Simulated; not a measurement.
# Ru3B2Ce, PBE with spin-orbit coupling: a self-consistent calculation at fixed positions

Program: an electronic-structure code (development build), plane waves with its own PAW datasets. The cell is strained, with displaced atoms. It was generated, and needn't be a real material.

## Input

Lengths are in Å, energies in eV and positions fractional. Keys for the starting density, mixing and convergence are left out.

```yaml
crystal:
  lattice:
    - [5.61971503, 0.07724299, 0.02348831]
    - [-2.74296315, 4.81800622, 0.0319429]
    - [0.01271097, 0.02729916, 2.93585346]
  atoms:
    - { symbol: Ru, position: [0.49755649, 0.99891075, 0.49538553] }
    - { symbol: Ru, position: [0.49455986, 0.50125239, 0.50818042] }
    - { symbol: Ru, position: [0.99957086, 0.50237217, 0.49747249] }
    - { symbol: B, position: [0.33046415, 0.66846837, 0.99041714] }
    - { symbol: B, position: [0.66874721, 0.34359733, 0.0009965] }
    - { symbol: Ce, position: [0.00735229, 0.00573742, 0.01644873] }
kpoints:
  mp_grid: { grid: [4, 4, 6], shift: [0.5, 0.5, 0.5] }
magnetization:
  noncollinear: true
  spin_orbit: true
scf:
  occupations: { method: cold, width: 0.2254 }
hamiltonian:
  pseudopotentials: { kind: paw_fr }
  xc: pbe
basis:
  ecutwfc: 420
```

## Result

- Free energy: -24536.9183 eV per cell, -4089.4864 eV per atom (its zero depends on the PAW datasets)
- Energy extrapolated to zero smearing: -24536.9231 eV per cell
- Valence electrons: 66
- k-points at the start of the run: 48
- Spin: spinor wavefunctions, with every site's spin moment under 0.01 μB

Electrons near each atom are the smooth valence density's integral over a sphere (radii in Å: Ru 1.40, B 1.15, Ce 1.40). The spheres may overlap, only waves up to 11 Å⁻¹ are summed, and the values aren't ionic charges.

| Atom | Electrons |
|---|---|
| Ru 1 | 15.48 |
| Ru 2 | 15.54 |
| Ru 3 | 15.49 |
| B 4 | 3.22 |
| B 5 | 3.16 |
| Ce 6 | 9.50 |

Long-wave Fourier components of the smooth valence density, as its integral over the cell times exp(-iG·r), in electrons:

| h k l | d, Å | Re | Im |
|---|---|---|---|
| 1 0 0 | 4.921 | -7.14 | -1.01 |
| 0 1 0 | 4.855 | -7.30 | 0.18 |
| 1 -1 0 | 4.806 | -7.16 | 0.04 |
| 0 0 1 | 2.935 | -21.3 | -0.32 |
| 1 1 0 | 2.838 | -2.70 | -0.29 |
| 2 -1 0 | 2.809 | -2.71 | -0.79 |
| 1 -2 0 | 2.772 | -2.77 | 0.12 |
| 1 0 1 | 2.539 | 10.4 | -0.45 |
| 0 1 1 | 2.532 | 10.1 | -1.20 |
| 1 -1 -1 | 2.507 | 10.2 | -0.61 |
| 1 0 -1 | 2.503 | 10.0 | 0.90 |
| 1 -1 1 | 2.503 | 10.0 | 0.22 |
| 0 1 -1 | 2.492 | 10.0 | 0.56 |
| 2 0 0 | 2.461 | 25.2 | 0.54 |

This state isn't known to be the ground state. An open f shell has many self-consistent states, and a run often ends in a higher one.
